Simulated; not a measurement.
# Tl2S4Cr2GaBaGeH, a composed functional: a self-consistent calculation at fixed positions

Program: an electronic-structure code (development build), plane waves with its own PAW datasets. The cell is a stack of two films. It was generated, and needn't be a real material.

## Input

Lengths are in Å, energies in eV and positions fractional. Keys for the starting density, mixing and convergence are left out.

```yaml
crystal:
  lattice:
    - [7.418523, -0.010949, 0.010456]
    - [-0.395342, -5.556032, -0.009296]
    - [0.008868, 0.009899, 6.313797]
  atoms:
    - { symbol: Tl, position: [0.943124, 0.537088, 0.252932] }
    - { symbol: Tl, position: [0.99606, 0.052921, 0.517811] }
    - { symbol: S, position: [0.590093, 0.634365, 0.032185] }
    - { symbol: S, position: [0.645185, 0.152434, 0.338691] }
    - { symbol: Cr, position: [0.410048, 0.954704, 0.106464] }
    - { symbol: Cr, position: [0.484176, 0.45336, 0.374517] }
    - { symbol: S, position: [0.256525, 0.239806, 0.113952] }
    - { symbol: S, position: [0.321032, 0.743947, 0.438926] }
    - { symbol: Ga, position: [0.617109, 0.262658, 0.790459] }
    - { symbol: Ba, position: [0.93295, 0.729021, 0.78967] }
    - { symbol: Ge, position: [0.262834, 0.183966, 0.776019] }
    - { symbol: H, position: [0.61412, 0.603521, 0.781396] }
kpoints:
  mp_grid: { grid: [3, 3, 3], shift: [0.0, 0.5, 0.0] }
magnetization:
  spin_polarized: false
scf:
  occupations: { method: fermi_dirac }
  lower_state_search: "off"
hamiltonian:
  pseudopotentials: { kind: paw }
  xc: { exchange: pbe, correlation: none }
basis:
  ecutwfc: 420
```

## Result

- Free energy: -46724.5830 eV per cell, -3893.7152 eV per atom (its zero depends on the PAW datasets)
- Energy extrapolated to zero smearing: -46724.3905 eV per cell
- Valence electrons: 116
- k-points at the start of the run: 14
- Spin: not polarised

Electrons near each atom are the smooth valence density's integral over a sphere (radii in Å: Tl 1.40, S 1.32, Cr 1.40, Ga 1.40, Ba 1.40, Ge 1.40, H 0.66). The spheres may overlap, only waves up to 11 Å⁻¹ are summed, and the values aren't ionic charges.

| Atom | Electrons |
|---|---|
| Tl 1 | 11.28 |
| Tl 2 | 11.53 |
| S 3 | 5.50 |
| S 4 | 5.42 |
| Cr 5 | 13.66 |
| Cr 6 | 13.59 |
| S 7 | 5.71 |
| S 8 | 5.42 |
| Ga 9 | 11.91 |
| Ba 10 | 7.55 |
| Ge 11 | 13.13 |
| H 12 | 0.68 |

Long-wave Fourier components of the smooth valence density, as its integral over the cell times exp(-iG·r), in electrons:

| h k l | d, Å | Re | Im |
|---|---|---|---|
| 1 0 0 | 7.401 | -15.1 | -7.84 |
| 0 0 1 | 6.314 | -1.80 | -4.90 |
| 0 1 0 | 5.557 | 1.96 | -16.6 |
| 1 0 1 | 4.809 | -11.7 | 3.24 |
| 1 0 -1 | 4.797 | -10.3 | -8.94 |
| 1 -1 0 | 4.600 | 7.61 | -24.8 |
| 1 1 0 | 4.302 | -1.64 | -2.44 |
| 0 1 -1 | 4.178 | -9.25 | -9.00 |
| 0 1 1 | 4.165 | 17.9 | 14.2 |
| 1 -1 1 | 3.725 | -2.46 | 5.00 |
| 1 -1 -1 | 3.710 | -21.1 | -21.9 |
| 2 0 0 | 3.700 | 17.9 | 8.52 |
| 1 1 -1 | 3.557 | -18.3 | -9.85 |
| 1 1 1 | 3.554 | -32.7 | -6.85 |

This state isn't known to be the ground state.
